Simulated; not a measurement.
# C2H4Br2F2, a composed functional: a self-consistent calculation at fixed positions

Program: an electronic-structure code (development build), plane waves with its own PAW datasets. The cell is a known structure type with other elements put in, at an estimated volume. It was generated, and needn't be a real material.

## Input

Lengths are in Å, energies in eV and positions fractional. Keys for the starting density, mixing and convergence are left out.

```yaml
crystal:
  lattice:
    - [7.002747, 0.0, 0.0]
    - [0.0, 4.291816, 0.0]
    - [-1.62302, 0.0, 4.935004]
  atoms:
    - { symbol: C, position: [0.1916, 0.8602, 0.3506] }
    - { symbol: C, position: [0.8084, 0.3602, 0.6494] }
    - { symbol: H, position: [0.15, 0.6089, 0.292] }
    - { symbol: H, position: [0.85, 0.1089, 0.708] }
    - { symbol: H, position: [0.265, 0.894, 0.572] }
    - { symbol: H, position: [0.735, 0.394, 0.428] }
    - { symbol: Br, position: [0.3661, 0.9939, 0.1699] }
    - { symbol: Br, position: [0.6339, 0.4939, 0.8301] }
    - { symbol: F, position: [0.014, 0.0425, 0.2628] }
    - { symbol: F, position: [0.986, 0.5425, 0.7372] }
kpoints:
  mp_grid: { grid: [3, 4, 4], shift: [0.5, 0.5, 0.5] }
magnetization:
  spin_polarized: false
scf:
  occupations: { method: fermi_dirac, width: 0.0105 }
  lower_state_search: "off"
hamiltonian:
  pseudopotentials: { kind: paw }
  xc: { exchange: r2scan, correlation: pbesol }
basis:
  ecutwfc: 500
```

## Result

- Free energy: -7789.7765 eV per cell, -778.9776 eV per atom (its zero depends on the PAW datasets)
- Energy extrapolated to zero smearing: -7789.7765 eV per cell
- Valence electrons: 40
- k-points at the start of the run: 12
- Spin: not polarised

Electrons near each atom are the smooth valence density's integral over a sphere (radii in Å: C 1.06, H 0.66, Br 1.40, F 0.96). The spheres may overlap, only waves up to 11 Å⁻¹ are summed, and the values aren't ionic charges.

| Atom | Electrons |
|---|---|
| C 1 | 4.54 |
| C 2 | 4.54 |
| H 3 | 0.83 |
| H 4 | 0.83 |
| H 5 | 0.86 |
| H 6 | 0.86 |
| Br 7 | 6.33 |
| Br 8 | 6.33 |
| F 9 | 6.82 |
| F 10 | 6.82 |

Long-wave Fourier components of the smooth valence density, as its integral over the cell times exp(-iG·r), in electrons:

| h k l | d, Å | Re | Im |
|---|---|---|---|
| 1 0 0 | 6.652 | 8.89 | 0.00 |
| 0 0 1 | 4.935 | -1.82 | 0.00 |
| 1 0 -1 | 4.734 | 7.12 | 0.00 |
| 1 1 0 | 3.606 | 5.34 | -9.79 |
| 1 -1 0 | 3.606 | -5.34 | -9.79 |
| 1 0 1 | 3.478 | -14.2 | 0.00 |
| 2 0 0 | 3.326 | 5.01 | 0.00 |
| 2 0 -1 | 3.272 | 2.02 | 0.00 |
| 0 1 1 | 3.239 | 0.69 | -17.4 |
| 0 1 -1 | 3.239 | -0.69 | 17.4 |
| 1 1 -1 | 3.180 | -1.34 | 7.44 |
| 1 -1 -1 | 3.180 | 1.34 | 7.44 |
| 1 1 1 | 2.702 | -3.97 | -6.87 |
| 1 -1 1 | 2.702 | 3.97 | -6.87 |

This state isn't known to be the ground state.
